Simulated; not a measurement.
# Ag4Br4, r2SCAN: a self-consistent calculation at fixed positions

Program: an electronic-structure code (development build), plane waves with its own PAW datasets. The cell is a known structure type with other elements put in, at an estimated volume. It was generated, and needn't be a real material.

## Input

Lengths are in Å, energies in eV and positions fractional. Keys for the starting density, mixing and convergence are left out.

```yaml
crystal:
  lattice:
    - [-3.466978, 3.466978, 4.621972]
    - [3.466978, -3.466978, 4.621972]
    - [3.466978, 3.466978, -4.621972]
  atoms:
    - { symbol: Ag, position: [0.0, 0.0, 0.0] }
    - { symbol: Ag, position: [0.0, 0.5, 0.0] }
    - { symbol: Ag, position: [0.5, 0.0, 0.5] }
    - { symbol: Ag, position: [0.0, 0.0, 0.5] }
    - { symbol: Br, position: [0.43, 0.18, 0.25] }
    - { symbol: Br, position: [0.18, 0.43, 0.75] }
    - { symbol: Br, position: [0.57, 0.82, 0.75] }
    - { symbol: Br, position: [0.82, 0.57, 0.25] }
kpoints:
  mp_grid: { grid: [3, 3, 4], shift: [0.0, 0.0, 0.5] }
magnetization:
  spin_polarized: false
scf:
  occupations: { method: fermi_dirac }
  lower_state_search: "off"
hamiltonian:
  pseudopotentials: { kind: paw }
  xc: r2scan
basis:
  ecutwfc: 500
```

## Result

- Free energy: -41589.7115 eV per cell, -5198.7139 eV per atom (its zero depends on the PAW datasets)
- Energy extrapolated to zero smearing: -41589.7115 eV per cell
- Valence electrons: 104
- k-points at the start of the run: 12
- Spin: not polarised

Electrons near each atom are the smooth valence density's integral over a sphere (radii in Å: Ag 1.40, Br 1.40). The spheres may overlap, only waves up to 11 Å⁻¹ are summed, and the values aren't ionic charges.

| Atom | Electrons |
|---|---|
| Ag 1 | 18.10 |
| Ag 2 | 18.10 |
| Ag 3 | 18.10 |
| Ag 4 | 18.10 |
| Br 5 | 6.22 |
| Br 6 | 6.22 |
| Br 7 | 6.22 |
| Br 8 | 6.22 |

Long-wave Fourier components of the smooth valence density, as the integral over the cell of the density times exp(-iG·r), in electrons:

| h k l | d, Å | Re | Im |
|---|---|---|---|
| 0 1 0 | 5.547 | 28.0 | 0.00 |
| 0 1 -1 | 5.547 | -28.0 | 0.00 |
| 1 0 0 | 5.547 | 28.0 | 0.00 |
| 1 0 -1 | 5.547 | 28.0 | 0.00 |
| 1 -1 1 | 3.467 | -14.3 | 0.00 |
| 1 -1 -1 | 3.467 | 14.3 | 0.00 |
| 0 2 -1 | 3.363 | 10.7 | 0.00 |
| 1 1 0 | 3.363 | -10.7 | 0.00 |
| 1 1 -2 | 3.363 | 10.7 | 0.00 |
| 2 0 -1 | 3.363 | -10.7 | 0.00 |
| 0 1 1 | 2.940 | -27.4 | 0.00 |
| 0 1 -2 | 2.940 | 27.4 | 0.00 |
| 1 0 1 | 2.940 | 27.4 | 0.00 |
| 1 0 -2 | 2.940 | 27.4 | 0.00 |

This state isn't known to be the ground state.
